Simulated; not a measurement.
# Th2As2, PBE0 with spin-orbit coupling: a self-consistent calculation at fixed positions

Program: an electronic-structure code (development build), plane waves with its own PAW datasets. The cell is strained, with displaced atoms. It was generated, and needn't be a real material.

## Input

Lengths are in Å, energies in eV and positions fractional. Keys for the starting density, mixing and convergence are left out.

```yaml
crystal:
  lattice:
    - [-2.961348, -0.103689, 3.126213]
    - [2.881468, 0.019944, 3.046333]
    - [0.123633, 6.279862, -0.083745]
  atoms:
    - { symbol: Th, position: [0.024152, 0.057082, 0.985724] }
    - { symbol: Th, position: [0.528933, 0.524427, 0.493025] }
    - { symbol: As, position: [0.000844, 0.042243, 0.484456] }
    - { symbol: As, position: [0.494872, 0.447747, 0.00228] }
kpoints:
  mp_grid: { grid: [3, 3, 2], shift: [0, 0, 0] }
magnetization:
  noncollinear: true
  spin_orbit: true
scf:
  occupations: { method: fermi_dirac }
hamiltonian:
  pseudopotentials: { kind: paw_fr }
  xc: pbe0
basis:
  ecutwfc: 420
```

## Result

The hybrid ran on the mesh above. Its free energy and density were then corrected to a 4×4×3 mesh, by adding the change that a PBE run showed between the two meshes.

- Free energy: -36247.0644 eV per cell, -9061.7661 eV per atom (its zero depends on the PAW datasets)
- Valence electrons: 54
- k-points at the start of the run: 10
- Spin: spinor wavefunctions, with every site's spin moment under 0.01 μB

Electrons near each atom are the smooth valence density's integral over a sphere (radii in Å: Th 1.40, As 1.40). The spheres may overlap, only waves up to 11 Å⁻¹ are summed, and the values aren't ionic charges.

| Atom | Electrons |
|---|---|
| Th 1 | 8.49 |
| Th 2 | 8.41 |
| As 3 | 14.30 |
| As 4 | 14.39 |

Long-wave Fourier components of the smooth valence density, as its integral over the cell times exp(-iG·r), in electrons:

| h k l | d, Å | Re | Im |
|---|---|---|---|
| 0 0 1 | 6.274 | 0.05 | -1.11 |
| 1 0 0 | 4.296 | 0.05 | -0.27 |
| 0 1 0 | 4.187 | -0.10 | -8.42 |
| 1 0 -1 | 3.627 | -12.5 | -1.82 |
| 0 1 1 | 3.501 | -11.8 | -3.47 |
| 1 0 1 | 3.468 | -12.4 | -2.21 |
| 0 1 -1 | 3.465 | -11.6 | -2.89 |
| 0 0 2 | 3.137 | 28.7 | 2.81 |
| 1 1 0 | 3.085 | 26.7 | -2.37 |
| 1 -1 0 | 2.919 | 25.8 | 0.25 |
| 1 1 -1 | 2.797 | -0.38 | 6.37 |
| 1 1 1 | 2.740 | -0.59 | 4.46 |
| 1 -1 -1 | 2.688 | -0.21 | -3.53 |
| 1 -1 1 | 2.607 | 0.08 | -5.25 |

This state isn't known to be the ground state.
